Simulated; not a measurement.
# Ca2Mo2O8, r2SCAN with spin-orbit coupling: a self-consistent calculation at fixed positions

Program: an electronic-structure code (development build), plane waves with its own PAW datasets. The cell is strained, with displaced atoms. It was generated, and needn't be a real material.

## Input

Lengths are in Å, energies in eV and positions fractional. Keys for the starting density, mixing and convergence are left out.

```yaml
crystal:
  lattice:
    - [-2.74744068, 5.55265153, 2.49570501]
    - [2.47603536, -5.72103454, 2.67045307]
    - [2.83018677, 5.75971849, -2.84931741]
  atoms:
    - { symbol: Ca, position: [0.60112239, 0.23911274, 0.85884799] }
    - { symbol: Ca, position: [0.41160748, 0.77343741, 0.14134132] }
    - { symbol: Mo, position: [0.11941714, 0.26027795, 0.39064041] }
    - { symbol: Mo, position: [0.87635327, 0.76968644, 0.6492102] }
    - { symbol: O, position: [0.17172861, 0.09226491, 0.8344483] }
    - { symbol: O, position: [0.75638962, 0.40921288, 0.58025203] }
    - { symbol: O, position: [0.8187829, 0.87611385, 0.12865023] }
    - { symbol: O, position: [0.2287858, 0.59550049, 0.43628138] }
    - { symbol: O, position: [0.05560522, 0.34343005, 0.71192366] }
    - { symbol: O, position: [0.4078808, 0.19226113, 0.2220911] }
    - { symbol: O, position: [0.97914371, 0.69780498, 0.27694524] }
    - { symbol: O, position: [0.5846259, 0.82060993, 0.79118563] }
kpoints:
  mp_grid: { grid: [4, 5, 4], shift: [0.0, 0.0, 0.5] }
magnetization:
  noncollinear: true
  spin_orbit: true
scf:
  occupations: { method: fermi_dirac }
hamiltonian:
  pseudopotentials: { kind: paw_fr }
  xc: r2scan
basis:
  ecutwfc: 500
```

## Result

- Free energy: -18119.0682 eV per cell, -1509.9224 eV per atom (its zero depends on the PAW datasets)
- Energy extrapolated to zero smearing: -18119.0681 eV per cell
- Valence electrons: 96
- k-points at the start of the run: 40
- Spin: spinor wavefunctions, with every site's spin moment under 0.01 μB

Electrons near each atom are the smooth valence density's integral over a sphere (radii in Å: Ca 1.40, Mo 1.40, O 0.95). The spheres may overlap, only waves up to 11 Å⁻¹ are summed, and the values aren't ionic charges.

| Atom | Electrons |
|---|---|
| Ca 1 | 8.47 |
| Ca 2 | 8.47 |
| Mo 3 | 14.62 |
| Mo 4 | 15.12 |
| O 5 | 6.33 |
| O 6 | 5.95 |
| O 7 | 5.95 |
| O 8 | 6.00 |
| O 9 | 5.71 |
| O 10 | 5.61 |
| O 11 | 5.56 |
| O 12 | 5.66 |

Long-wave Fourier components of the smooth valence density, as its integral over the cell times exp(-iG·r), in electrons:

| h k l | d, Å | Re | Im |
|---|---|---|---|
| 1 -1 1 | 5.647 | 2.16 | -0.29 |
| 0 0 1 | 4.809 | -7.89 | 2.70 |
| 0 1 -1 | 4.799 | 11.6 | 2.57 |
| 1 -1 0 | 4.771 | 7.36 | 0.46 |
| 1 0 0 | 4.576 | 9.57 | -0.39 |
| 1 0 -1 | 3.857 | -2.93 | 1.80 |
| 0 1 0 | 3.541 | 0.81 | 1.29 |
| 0 1 -2 | 3.269 | -28.8 | -2.55 |
| 1 -2 2 | 3.134 | -5.98 | 0.94 |
| 2 -1 0 | 3.107 | 27.5 | 1.62 |
| 1 -1 2 | 3.082 | -8.67 | 2.76 |
| 2 -2 1 | 3.053 | 8.93 | 0.67 |
| 1 -2 1 | 3.050 | 27.7 | 2.44 |
| 1 0 1 | 2.952 | -27.2 | 3.52 |

This state isn't known to be the ground state.
